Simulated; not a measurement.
# Lu4, a composed functional: a self-consistent calculation at fixed positions

Program: an electronic-structure code (development build), plane waves with its own PAW datasets. The cell is strained, with displaced atoms. It was generated, and needn't be a real material.

## Input

Lengths are in Å, energies in eV and positions fractional. Keys for the starting density, mixing and convergence are left out.

```yaml
crystal:
  lattice:
    - [5.24505, 3.037623, -0.06131]
    - [-1.77329, 3.08082, -0.011804]
    - [1.696611, 3.014926, 5.508137]
  atoms:
    - { symbol: Lu, position: [0.062238, 0.394216, 0.242416] }
    - { symbol: Lu, position: [0.559755, 0.899444, 0.239414] }
    - { symbol: Lu, position: [0.440736, 0.117348, 0.757242] }
    - { symbol: Lu, position: [0.973912, 0.618095, 0.752544] }
kpoints:
  mp_grid: { grid: [4, 5, 3], shift: [0.5, 0.5, 0.5] }
magnetization:
  spin_polarized: false
scf:
  occupations: { method: fermi_dirac, width: 0.0605 }
  lower_state_search: "off"
hamiltonian:
  pseudopotentials: { kind: paw }
  xc: { exchange: { rpw86: 0.35, rpbe: 0.65 }, correlation: pbe }
basis:
  ecutwfc: 420
```

## Result

- Free energy: -59060.0812 eV per cell, -14765.0203 eV per atom (its zero depends on the PAW datasets)
- Energy extrapolated to zero smearing: -59060.0384 eV per cell
- Valence electrons: 100
- k-points at the start of the run: 30
- Spin: not polarised

Electrons near each atom are the smooth valence density's integral over a sphere (radii in Å: Lu 1.40). The spheres may overlap, only waves up to 11 Å⁻¹ are summed, and the values aren't ionic charges.

| Atom | Electrons |
|---|---|
| Lu 1 | 22.84 |
| Lu 2 | 22.82 |
| Lu 3 | 22.84 |
| Lu 4 | 22.84 |

Long-wave Fourier components of the smooth valence density, as its integral over the cell times exp(-iG·r), in electrons:

| h k l | d, Å | Re | Im |
|---|---|---|---|
| 0 0 1 | 5.544 | 3.88 | 0.05 |
| 1 0 0 | 5.364 | 1.08 | -4.72 |
| 1 0 1 | 5.273 | 3.08 | 1.15 |
| 0 1 0 | 3.392 | 0.41 | -0.41 |
| 0 1 1 | 3.378 | 0.12 | -0.48 |
| 1 0 -1 | 3.184 | -4.05 | -1.20 |
| 1 0 2 | 3.127 | -0.27 | 3.45 |
| 1 1 1 | 3.070 | -27.6 | 2.63 |
| 1 -1 0 | 3.063 | -36.2 | 0.57 |
| 2 0 1 | 3.030 | -38.7 | 3.44 |
| 0 0 2 | 2.772 | -64.9 | -1.71 |
| 1 1 0 | 2.704 | -59.4 | 6.08 |
| 1 -1 -1 | 2.686 | -55.7 | 1.29 |
| 2 0 0 | 2.682 | 49.8 | -6.18 |

This state isn't known to be the ground state.
